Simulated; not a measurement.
# As8Cd8Ca4, r2SCAN: a self-consistent calculation at fixed positions

Program: an electronic-structure code (development build), plane waves with its own PAW datasets. The cell is a crystal's, with a point defect. It was generated, and needn't be a real material.

## Input

Lengths are in Å, energies in eV and positions fractional. Keys for the starting density, mixing and convergence are left out.

```yaml
crystal:
  lattice:
    - [6.752328, 3.878011, 0.0129]
    - [-4.481155, 7.720693, 0.060407]
    - [4.482297, 0.057719, 7.249892]
  atoms:
    - { symbol: As, position: [0.048847, 0.311712, 0.257563] }
    - { symbol: As, position: [0.032812, 0.817082, 0.246721] }
    - { symbol: As, position: [0.519885, 0.113741, 0.256297] }
    - { symbol: As, position: [0.532358, 0.589149, 0.258328] }
    - { symbol: As, position: [0.452501, 0.424283, 0.76856] }
    - { symbol: Cd, position: [0.431598, 0.959607, 0.749622] }
    - { symbol: As, position: [0.95606, 0.188496, 0.74707] }
    - { symbol: As, position: [0.946322, 0.673226, 0.778096] }
    - { symbol: Cd, position: [0.396317, 0.123355, 0.60503] }
    - { symbol: Cd, position: [0.368066, 0.654039, 0.603866] }
    - { symbol: Cd, position: [0.848471, 0.385154, 0.656012] }
    - { symbol: Cd, position: [0.831305, 0.92393, 0.675132] }
    - { symbol: As, position: [0.163102, 0.099719, 0.351687] }
    - { symbol: Cd, position: [0.153979, 0.540913, 0.324805] }
    - { symbol: Cd, position: [0.63574, 0.318798, 0.373662] }
    - { symbol: Cd, position: [0.678703, 0.851014, 0.377117] }
    - { symbol: Ca, position: [0.992031, 0.02307, 0.999831] }
    - { symbol: Ca, position: [0.00818, 0.502482, 0.995782] }
    - { symbol: Ca, position: [0.542865, 0.249659, 0.993561] }
    - { symbol: Ca, position: [0.486191, 0.737855, 0.992052] }
kpoints:
  mp_grid: { grid: [3, 2, 3], shift: [0.0, 0.0, 0.5] }
magnetization:
  spin_polarized: false
scf:
  occupations: { method: fermi_dirac, width: 0.1288 }
  lower_state_search: "off"
hamiltonian:
  pseudopotentials: { kind: paw }
  xc: r2scan
basis:
  ecutwfc: 500
```

## Result

- Free energy: -112354.0213 eV per cell, -5617.7011 eV per atom (its zero depends on the PAW datasets)
- Energy extrapolated to zero smearing: -112353.8447 eV per cell
- Valence electrons: 320
- k-points at the start of the run: 10
- Spin: not polarised

Electrons near each atom are the smooth valence density's integral over a sphere (radii in Å: As 1.40, Cd 1.40, Ca 1.40). The spheres may overlap, only waves up to 11 Å⁻¹ are summed, and the values aren't ionic charges.

| Atom | Electrons |
|---|---|
| As 1 | 14.34 |
| As 2 | 14.09 |
| As 3 | 14.42 |
| As 4 | 14.13 |
| As 5 | 14.07 |
| Cd 6 | 19.16 |
| As 7 | 14.27 |
| As 8 | 14.04 |
| Cd 9 | 19.06 |
| Cd 10 | 18.74 |
| Cd 11 | 18.84 |
| Cd 12 | 18.74 |
| As 13 | 13.84 |
| Cd 14 | 18.87 |
| Cd 15 | 18.89 |
| Cd 16 | 18.84 |
| Ca 17 | 8.36 |
| Ca 18 | 8.37 |
| Ca 19 | 8.46 |
| Ca 20 | 8.34 |

Long-wave Fourier components of the smooth valence density, as its integral over the cell times exp(-iG·r), in electrons:

| h k l | d, Å | Re | Im |
|---|---|---|---|
| 0 1 0 | 8.565 | 4.65 | -12.2 |
| 0 0 1 | 7.258 | -53.7 | 6.40 |
| 1 0 1 | 6.871 | 6.13 | -6.17 |
| 1 0 0 | 6.852 | -13.7 | 5.48 |
| 0 1 -1 | 6.517 | -3.42 | -8.48 |
| 1 -1 1 | 5.757 | 7.76 | -17.6 |
| 1 1 0 | 5.726 | -7.44 | 9.18 |
| 1 -1 0 | 5.040 | -12.7 | 5.19 |
| 1 1 1 | 5.035 | 18.9 | 1.98 |
| 0 1 1 | 4.898 | -7.17 | 19.3 |
| 0 2 0 | 4.282 | 4.03 | -3.20 |
| 0 2 -1 | 4.250 | 7.85 | -19.4 |
| 1 -1 2 | 4.119 | 3.62 | 13.1 |
| 1 0 2 | 4.116 | -21.0 | 0.85 |

This state isn't known to be the ground state.
